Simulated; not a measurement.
# Rh4Si4Au4In2Sm2, PBE: a self-consistent calculation at fixed positions

Program: an electronic-structure code (development build), plane waves with its own PAW datasets. The cell is a stack of two films. It was generated, and needn't be a real material.

## Input

Lengths are in Å, energies in eV and positions fractional. Keys for the starting density, mixing and convergence are left out.

```yaml
crystal:
  lattice:
    - [4.641371, -0.166966, 0.04526]
    - [0.182119, -5.1836, -0.091127]
    - [0.110357, 0.203706, 11.714705]
  atoms:
    - { symbol: Rh, position: [0.061558, 0.048641, 0.07103] }
    - { symbol: Rh, position: [0.55727, 0.392401, 0.109182] }
    - { symbol: Rh, position: [0.770842, 0.05964, 0.295481] }
    - { symbol: Rh, position: [0.273549, 0.73081, 0.261643] }
    - { symbol: Si, position: [0.043581, 0.571044, 0.068322] }
    - { symbol: Si, position: [0.555481, 0.885328, 0.111014] }
    - { symbol: Si, position: [0.77648, 0.554851, 0.297662] }
    - { symbol: Si, position: [0.267138, 0.227045, 0.253281] }
    - { symbol: Au, position: [0.592662, 0.944425, 0.623887] }
    - { symbol: Au, position: [0.090199, 0.441082, 0.918647] }
    - { symbol: Au, position: [0.086542, 0.444528, 0.621509] }
    - { symbol: Au, position: [0.590253, 0.935077, 0.919277] }
    - { symbol: In, position: [0.088457, 0.939197, 0.473645] }
    - { symbol: In, position: [0.600485, 0.442882, 0.768982] }
    - { symbol: Sm, position: [0.592134, 0.435207, 0.474041] }
    - { symbol: Sm, position: [0.090869, 0.934313, 0.769691] }
kpoints:
  mp_grid: { grid: [4, 4, 2], shift: [0.0, 0.5, 0.0] }
magnetization:
  spin_polarized: false
scf:
  occupations: { method: fermi_dirac }
  lower_state_search: "off"
hamiltonian:
  pseudopotentials: { kind: paw }
  xc: pbe
basis:
  ecutwfc: 420
```

## Result

- Free energy: -108432.2037 eV per cell, -6777.0127 eV per atom (its zero depends on the PAW datasets)
- Energy extrapolated to zero smearing: -108431.4052 eV per cell
- Valence electrons: 218
- k-points at the start of the run: 16
- Spin: not polarised

Electrons near each atom are the smooth valence density's integral over a sphere (radii in Å: Rh 1.40, Si 1.40, Au 1.40, In 1.40, Sm 1.40). The spheres may overlap, only waves up to 11 Å⁻¹ are summed, and the values aren't ionic charges.

| Atom | Electrons |
|---|---|
| Rh 1 | 16.44 |
| Rh 2 | 16.50 |
| Rh 3 | 16.47 |
| Rh 4 | 16.56 |
| Si 5 | 5.12 |
| Si 6 | 4.00 |
| Si 7 | 3.76 |
| Si 8 | 3.68 |
| Au 9 | 17.93 |
| Au 10 | 18.33 |
| Au 11 | 17.93 |
| Au 12 | 18.00 |
| In 13 | 11.54 |
| In 14 | 11.48 |
| Sm 15 | 13.99 |
| Sm 16 | 13.82 |

Long-wave Fourier components of the smooth valence density, as its integral over the cell times exp(-iG·r), in electrons:

| h k l | d, Å | Re | Im |
|---|---|---|---|
| 0 0 1 | 11.707 | 8.50 | 5.59 |
| 0 0 2 | 5.854 | -0.06 | -10.5 |
| 0 1 0 | 5.171 | 11.4 | -2.26 |
| 0 1 -1 | 4.795 | 2.42 | -0.20 |
| 0 1 1 | 4.669 | 1.66 | -12.7 |
| 1 0 0 | 4.632 | 0.54 | 1.15 |
| 1 0 1 | 4.338 | 3.37 | -0.46 |
| 1 0 -1 | 4.276 | 1.89 | -11.1 |
| 0 1 -2 | 3.947 | 3.63 | -17.5 |
| 0 0 3 | 3.902 | 6.40 | 17.7 |
| 0 1 2 | 3.808 | -14.4 | -7.03 |
| 1 0 2 | 3.670 | -0.83 | 4.20 |
| 1 0 -2 | 3.596 | 8.49 | -2.40 |
| 1 1 0 | 3.580 | 18.4 | 8.58 |

This state isn't known to be the ground state.
